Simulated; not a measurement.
# YGa4Ti2, a composed functional: a self-consistent calculation at fixed positions

Program: an electronic-structure code (development build), plane waves with its own PAW datasets. The cell is strained, with displaced atoms. It was generated, and needn't be a real material.

## Input

Lengths are in Å, energies in eV and positions fractional. Keys for the starting density, mixing and convergence are left out.

```yaml
crystal:
  lattice:
    - [-3.525909, 3.480621, 2.902778]
    - [3.398364, -3.50898, 2.781382]
    - [3.411573, 3.394644, -2.937487]
  atoms:
    - { symbol: "Y", position: [0.939757, 0.963247, 0.968498] }
    - { symbol: Ga, position: [0.310244, 0.316827, 0.550968] }
    - { symbol: Ga, position: [0.331542, 0.758821, 0.102485] }
    - { symbol: Ga, position: [0.697716, 0.69224, 0.441823] }
    - { symbol: Ga, position: [0.700714, 0.388007, 0.033958] }
    - { symbol: Ti, position: [0.755714, 0.263181, 0.485092] }
    - { symbol: Ti, position: [0.272368, 0.821101, 0.530582] }
kpoints:
  mp_grid: { grid: [3, 3, 2], shift: [0, 0, 0] }
magnetization:
  spin_polarized: false
scf:
  occupations: { method: fermi_dirac }
hamiltonian:
  pseudopotentials: { kind: paw }
  xc:
    exchange: pbe
    correlation: pbe
    exx: [{ coeff: 0.31, omega: 1.006 }, { coeff: 0.036 }]
basis:
  ecutwfc: 420
```

## Result

The hybrid ran on the mesh above. Its free energy and density were then corrected to a 4×4×4 mesh, by adding the change that a PBE run showed between the two meshes.

- Free energy: -23984.8252 eV per cell, -3426.4036 eV per atom (its zero depends on the PAW datasets)
- Valence electrons: 87
- k-points at the start of the run: 10
- Spin: not polarised

Electrons near each atom are the smooth valence density's integral over a sphere (radii in Å: Y 1.40, Ga 1.40, Ti 1.40). The spheres may overlap, only waves up to 11 Å⁻¹ are summed, and the values aren't ionic charges.

| Atom | Electrons |
|---|---|
| Y 1 | 8.96 |
| Ga 2 | 12.14 |
| Ga 3 | 12.17 |
| Ga 4 | 12.37 |
| Ga 5 | 12.09 |
| Ti 6 | 10.85 |
| Ti 7 | 10.81 |

Long-wave Fourier components of the smooth valence density, as its integral over the cell times exp(-iG·r), in electrons:

| h k l | d, Å | Re | Im |
|---|---|---|---|
| 1 -1 0 | 4.918 | -3.11 | -7.53 |
| 0 0 1 | 4.755 | -12.5 | -6.97 |
| 1 0 -1 | 4.461 | 2.01 | 0.07 |
| 0 1 -1 | 4.402 | -4.72 | 0.77 |
| 1 0 0 | 4.354 | -10.0 | 3.91 |
| 0 1 0 | 4.265 | -5.32 | 4.80 |
| 1 -1 1 | 3.436 | -7.04 | 4.37 |
| 1 -1 -1 | 3.401 | -8.38 | -7.95 |
| 1 1 -1 | 2.840 | 25.0 | 2.54 |
| 2 -1 -1 | 2.757 | 18.1 | 11.2 |
| 2 -1 0 | 2.740 | 13.4 | 6.51 |
| 1 -2 1 | 2.715 | 23.8 | 7.99 |
| 1 0 -2 | 2.709 | 13.3 | -0.17 |
| 0 1 -2 | 2.705 | -3.72 | -5.81 |

This state isn't known to be the ground state.
